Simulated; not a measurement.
# PrO3Ba, PBE +U: a self-consistent calculation at fixed positions

Program: an electronic-structure code (development build), plane waves with its own PAW datasets. The cell is a known structure type with other elements put in, at an estimated volume. It was generated, and needn't be a real material.

## Input

Lengths are in Å, energies in eV and positions fractional. Keys for the starting density, mixing and convergence are left out.

```yaml
crystal:
  lattice:
    - [4.54534741, 0.0, 0.0]
    - [0.0, 4.54534741, 0.0]
    - [0.0, 0.0, 4.54534741]
  atoms:
    - { symbol: Pr, position: [0.0, 0.0, 0.0], spin: 1.0 }
    - { symbol: O, position: [0.5, 0.0, 0.0] }
    - { symbol: O, position: [0.0, 0.5, 0.0] }
    - { symbol: O, position: [0.0, 0.0, 0.5] }
    - { symbol: Ba, position: [0.5, 0.5, 0.5] }
kpoints:
  mp_grid: { grid: [4, 4, 4], shift: [0.0, 0.0, 0.0] }
magnetization:
  spin_polarized: true
scf:
  occupations: { method: fermi_dirac }
hamiltonian:
  pseudopotentials: { kind: paw }
  xc: pbe
  hubbard:
    projectors: all-electron-ortho-atomic
    sites: [{ species: Pr, l: f, u_eff: 3.53 }]
basis:
  ecutwfc: 420
```

## Result

- Free energy: -14592.5133 eV per cell, -2918.5027 eV per atom (its zero depends on the PAW datasets)
- Energy extrapolated to zero smearing: -14592.5132 eV per cell
- Valence electrons: 41
- k-points at the start of the run: 10
- Spin: collinear
- Total spin moment of the cell: about 1.0 μB

Electrons near each atom are the smooth valence density's integral over a sphere (radii in Å: Pr 1.40, O 0.95, Ba 1.40). The spheres may overlap, only waves up to 11 Å⁻¹ are summed, and the values aren't ionic charges. The spin moments are the program's own, from other spheres that don't overlap.

| Atom | Electrons | Spin moment, μB |
|---|---|---|
| Pr 1 | 10.55 | 1.10 |
| O 2 | 5.61 | -0.06 |
| O 3 | 5.61 | -0.06 |
| O 4 | 5.61 | -0.06 |
| Ba 5 | 7.28 | 0.00 |

Eigenvalues of the Hubbard occupation matrices (spin up; spin down):

- Pr 1 4f: 0.03 0.03 0.03 0.15 0.15 0.15 1.00; 0.00 0.03 0.03 0.03 0.09 0.09 0.09

Long-wave Fourier components of the smooth valence density, as the integral over the cell of the density times exp(-iG·r), in electrons:

| h k l | d, Å | Re | Im |
|---|---|---|---|
| 0 0 1 | 4.545 | 8.12 | 0.00 |
| 0 1 0 | 4.545 | 8.12 | 0.00 |
| 1 0 0 | 4.545 | 8.12 | 0.00 |
| 0 1 1 | 3.214 | 5.13 | 0.00 |
| 0 1 -1 | 3.214 | 5.13 | 0.00 |
| 1 0 1 | 3.214 | 5.13 | 0.00 |
| 1 0 -1 | 3.214 | 5.13 | 0.00 |
| 1 1 0 | 3.214 | 5.13 | 0.00 |
| 1 -1 0 | 3.214 | 5.13 | 0.00 |
| 1 1 1 | 2.624 | -10.4 | 0.00 |
| 1 1 -1 | 2.624 | -10.4 | 0.00 |
| 1 -1 1 | 2.624 | -10.4 | 0.00 |
| 1 -1 -1 | 2.624 | -10.4 | 0.00 |
| 0 0 2 | 2.273 | 15.6 | 0.00 |

This state isn't known to be the ground state. An open f shell has many self-consistent states, and a run often ends in a higher one.
